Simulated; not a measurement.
# C2O10Sc2Na2, a composed functional: a self-consistent calculation at fixed positions

Program: an electronic-structure code (development build), plane waves with its own PAW datasets. The cell is a known structure type with other elements put in, then strained and with its atoms displaced. It was generated, and needn't be a real material.

## Input

Lengths are in Å, energies in eV and positions fractional. Keys for the starting density, mixing and convergence are left out.

```yaml
crystal:
  lattice:
    - [4.745524, 0.003679, -0.008197]
    - [0.008091, 10.354239, 0.004673]
    - [-0.007373, 0.001911, 4.24168]
  atoms:
    - { symbol: C, position: [0.000908, 0.500401, 0.455171] }
    - { symbol: C, position: [0.500069, 0.999842, 0.551994] }
    - { symbol: O, position: [0.253112, 0.003305, 0.70347] }
    - { symbol: O, position: [0.758835, 0.499509, 0.298214] }
    - { symbol: O, position: [0.744595, 0.001658, 0.716888] }
    - { symbol: O, position: [0.241687, 0.498473, 0.2926] }
    - { symbol: O, position: [0.997404, 0.803078, 0.252571] }
    - { symbol: O, position: [0.501124, 0.302363, 0.75261] }
    - { symbol: O, position: [0.998019, 0.197994, 0.252712] }
    - { symbol: O, position: [0.503369, 0.700867, 0.749411] }
    - { symbol: O, position: [0.498635, 0.00091, 0.237833] }
    - { symbol: O, position: [0.998031, 0.502431, 0.759635] }
    - { symbol: Sc, position: [0.001067, 0.998029, 0.250552] }
    - { symbol: Sc, position: [0.501855, 0.501199, 0.751817] }
    - { symbol: Na, position: [0.006117, 0.250879, 0.755214] }
    - { symbol: Na, position: [0.496573, 0.749639, 0.247465] }
kpoints:
  mp_grid: { grid: [4, 2, 4], shift: [0.5, 0.0, 0.0] }
magnetization:
  spin_polarized: false
scf:
  occupations: { method: fermi_dirac }
  lower_state_search: "off"
hamiltonian:
  pseudopotentials: { kind: paw }
  xc: { exchange: r2scan, correlation: pbesol }
basis:
  ecutwfc: 500
```

## Result

- Free energy: -13470.4080 eV per cell, -841.9005 eV per atom (its zero depends on the PAW datasets)
- Energy extrapolated to zero smearing: -13470.1095 eV per cell
- Valence electrons: 108
- k-points at the start of the run: 16
- Spin: not polarised

Electrons near each atom are the smooth valence density's integral over a sphere (radii in Å: C 1.06, O 0.95, Sc 1.40, Na 1.40). The spheres may overlap, only waves up to 11 Å⁻¹ are summed, and the values aren't ionic charges.

| Atom | Electrons |
|---|---|
| C 1 | 5.62 |
| C 2 | 5.36 |
| O 3 | 5.89 |
| O 4 | 5.91 |
| O 5 | 5.86 |
| O 6 | 5.89 |
| O 7 | 5.43 |
| O 8 | 5.41 |
| O 9 | 5.46 |
| O 10 | 5.47 |
| O 11 | 5.91 |
| O 12 | 5.97 |
| Sc 13 | 9.64 |
| Sc 14 | 9.59 |
| Na 15 | 8.46 |
| Na 16 | 8.47 |

Long-wave Fourier components of the smooth valence density, as its integral over the cell times exp(-iG·r), in electrons:

| h k l | d, Å | Re | Im |
|---|---|---|---|
| 0 1 0 | 10.354 | 0.06 | 0.04 |
| 0 2 0 | 5.177 | 22.6 | -0.09 |
| 1 0 0 | 4.745 | 0.29 | -0.10 |
| 1 1 0 | 4.316 | 5.37 | -15.2 |
| 1 -1 0 | 4.311 | 5.98 | 14.7 |
| 0 0 1 | 4.242 | -9.63 | 0.19 |
| 0 1 1 | 3.926 | 14.8 | -10.6 |
| 0 1 -1 | 3.924 | -14.3 | 10.3 |
| 1 2 0 | 3.501 | 0.40 | 0.44 |
| 1 -2 0 | 3.495 | 0.41 | 0.05 |
| 0 3 0 | 3.451 | -0.06 | -0.23 |
| 0 2 1 | 3.283 | -8.23 | 0.13 |
| 0 2 -1 | 3.280 | -9.33 | 0.06 |
| 1 0 -1 | 3.168 | -0.13 | 10.7 |

This state isn't known to be the ground state.
